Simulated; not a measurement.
# FeSnAg2S4, PBEsol with spin-orbit coupling: a self-consistent calculation at fixed positions

Program: an electronic-structure code (development build), plane waves with its own PAW datasets. The cell is strained, with displaced atoms. It was generated, and needn't be a real material.

## Input

Lengths are in Å, energies in eV and positions fractional. Keys for the starting density, mixing and convergence are left out.

```yaml
crystal:
  lattice:
    - [0.041535, 5.791215, 0.001152]
    - [5.950039, 0.041535, -0.078286]
    - [3.070527, 2.915275, -5.592428]
  atoms:
    - { symbol: Fe, position: [0.001983, 0.004917, 0.989054], spin: 4, spin_axis: [0.43774, 0.41561, -0.79727] }
    - { symbol: Sn, position: [0.497151, 0.49492, 0.999328] }
    - { symbol: Ag, position: [0.246591, 0.745165, 0.495331] }
    - { symbol: Ag, position: [0.761939, 0.243962, 0.494799] }
    - { symbol: S, position: [0.362186, 0.391235, 0.736308] }
    - { symbol: S, position: [0.617331, 0.094304, 0.27579] }
    - { symbol: S, position: [0.890838, 0.868976, 0.735609] }
    - { symbol: S, position: [0.098122, 0.606669, 0.284846] }
kpoints:
  mp_grid: { grid: [4, 4, 3], shift: [0.0, 0.0, 0.5] }
magnetization:
  noncollinear: true
  spin_orbit: true
scf:
  occupations: { method: fermi_dirac }
hamiltonian:
  pseudopotentials: { kind: paw_fr }
  xc: pbesol
basis:
  ecutwfc: 420
```

## Result

- Free energy: -28990.1627 eV per cell, -3623.7703 eV per atom (its zero depends on the PAW datasets)
- Energy extrapolated to zero smearing: -28990.1082 eV per cell
- Valence electrons: 92
- k-points at the start of the run: 48
- Spin: spinor wavefunctions
- Total spin moment of the cell: about (3.6, 1.6, 0.3) μB

Electrons near each atom are the smooth valence density's integral over a sphere (radii in Å: Fe 1.40, Sn 1.40, Ag 1.40, S 1.32). The spheres may overlap, only waves up to 11 Å⁻¹ are summed, and the values aren't ionic charges. The spin moments are the program's own, under a smooth weight round each atom that overlaps its neighbours', so an atom can show some of a neighbour's spin and they needn't add up to the total.

| Atom | Electrons | Spin moment (x, y, z), μB |
|---|---|---|
| Fe 1 | 14.97 | 2.95, 1.30, 0.28 |
| Sn 2 | 12.12 | -0.01, 0.00, 0.00 |
| Ag 3 | 18.32 | 0.05, 0.02, 0.01 |
| Ag 4 | 18.18 | 0.04, 0.02, 0.00 |
| S 5 | 5.33 | 0.07, 0.03, 0.01 |
| S 6 | 5.30 | 0.06, 0.03, 0.01 |
| S 7 | 5.34 | 0.05, 0.02, 0.01 |
| S 8 | 5.34 | 0.06, 0.03, 0.01 |

Long-wave Fourier components of the smooth valence density, as its integral over the cell times exp(-iG·r), in electrons:

| h k l | d, Å | Re | Im |
|---|---|---|---|
| 0 0 1 | 5.552 | -10.3 | 0.10 |
| 0 1 1 | 5.302 | 2.54 | -0.83 |
| 0 1 0 | 5.186 | 2.65 | -0.05 |
| 1 0 0 | 5.136 | 5.27 | -0.56 |
| 1 0 1 | 5.133 | 1.95 | 0.90 |
| 1 1 1 | 4.179 | -7.20 | -0.09 |
| 1 -1 0 | 4.120 | -7.12 | 2.46 |
| 1 1 2 | 3.369 | 48.0 | -8.86 |
| 1 -1 -1 | 3.339 | 48.0 | -15.3 |
| 1 1 0 | 3.310 | 46.1 | 12.1 |
| 1 -1 1 | 3.279 | 47.9 | 11.8 |
| 0 1 2 | 3.181 | 3.21 | 0.34 |
| 1 0 -1 | 3.120 | 1.06 | -1.08 |
| 1 0 2 | 3.118 | 3.90 | 1.54 |

This state isn't known to be the ground state.
